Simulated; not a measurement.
# K2N4S4C4, r2SCAN: a self-consistent calculation at fixed positions

Program: an electronic-structure code (development build), plane waves with its own PAW datasets. The cell is a known structure type with other elements put in, then strained and with its atoms displaced. It was generated, and needn't be a real material.

## Input

Lengths are in Å, energies in eV and positions fractional. Keys for the starting density, mixing and convergence are left out.

```yaml
crystal:
  lattice:
    - [5.937652, -0.068736, 0.033858]
    - [-0.359431, 5.071309, 0.019583]
    - [2.021795, 1.398718, 10.42466]
  atoms:
    - { symbol: K, position: [0.186911, 0.170549, 0.257921] }
    - { symbol: K, position: [0.814035, 0.831651, 0.743207] }
    - { symbol: "N", position: [0.776302, 0.088284, 0.906811] }
    - { symbol: "N", position: [0.222404, 0.918339, 0.094215] }
    - { symbol: "N", position: [0.414131, 0.861696, 0.350415] }
    - { symbol: "N", position: [0.590855, 0.13603, 0.651944] }
    - { symbol: S, position: [0.862343, 0.730543, 0.403919] }
    - { symbol: S, position: [0.143676, 0.263459, 0.59607] }
    - { symbol: C, position: [0.598958, 0.81051, 0.369046] }
    - { symbol: C, position: [0.40584, 0.189117, 0.629514] }
    - { symbol: C, position: [0.750166, 0.208203, 0.998463] }
    - { symbol: C, position: [0.252416, 0.79583, 0.000123] }
    - { symbol: S, position: [0.712225, 0.374003, 0.123778] }
    - { symbol: S, position: [0.279372, 0.617072, 0.875744] }
kpoints:
  mp_grid: { grid: [3, 4, 2], shift: [0.5, 0.5, 0.0] }
magnetization:
  spin_polarized: false
scf:
  occupations: { method: fermi_dirac }
  lower_state_search: "off"
hamiltonian:
  pseudopotentials: { kind: paw }
  xc: r2scan
basis:
  ecutwfc: 500
```

## Result

- Free energy: -9251.2204 eV per cell, -660.8015 eV per atom (its zero depends on the PAW datasets)
- Energy extrapolated to zero smearing: -9251.0250 eV per cell
- Valence electrons: 78
- k-points at the start of the run: 12
- Spin: not polarised

Electrons near each atom are the smooth valence density's integral over a sphere (radii in Å: K 1.40, N 1.02, S 1.32, C 1.06). The spheres may overlap, only waves up to 11 Å⁻¹ are summed, and the values aren't ionic charges.

| Atom | Electrons |
|---|---|
| K 1 | 7.98 |
| K 2 | 7.98 |
| N 3 | 5.21 |
| N 4 | 5.13 |
| N 5 | 5.21 |
| N 6 | 5.18 |
| S 7 | 5.37 |
| S 8 | 5.40 |
| C 9 | 4.59 |
| C 10 | 4.55 |
| C 11 | 4.66 |
| C 12 | 4.50 |
| S 13 | 5.49 |
| S 14 | 5.43 |

Long-wave Fourier components of the smooth valence density, as its integral over the cell times exp(-iG·r), in electrons:

| h k l | d, Å | Re | Im |
|---|---|---|---|
| 0 0 1 | 10.407 | 2.81 | 0.04 |
| 1 0 0 | 5.793 | -1.90 | 0.04 |
| 1 0 1 | 5.569 | -6.20 | 0.16 |
| 0 0 2 | 5.203 | -4.22 | 0.17 |
| 0 1 0 | 5.017 | 17.1 | -0.38 |
| 0 1 1 | 4.788 | -0.25 | -0.23 |
| 1 0 -1 | 4.671 | 11.9 | -0.04 |
| 1 0 2 | 4.338 | -3.98 | 0.19 |
| 0 1 -1 | 4.291 | -1.56 | -0.33 |
| 1 -1 0 | 4.014 | -0.92 | -0.09 |
| 0 1 2 | 3.893 | -21.7 | -0.40 |
| 1 -1 1 | 3.783 | -17.9 | -0.14 |
| 1 -1 -1 | 3.707 | -4.33 | 0.15 |
| 1 1 1 | 3.674 | 0.29 | 0.20 |

This state isn't known to be the ground state.
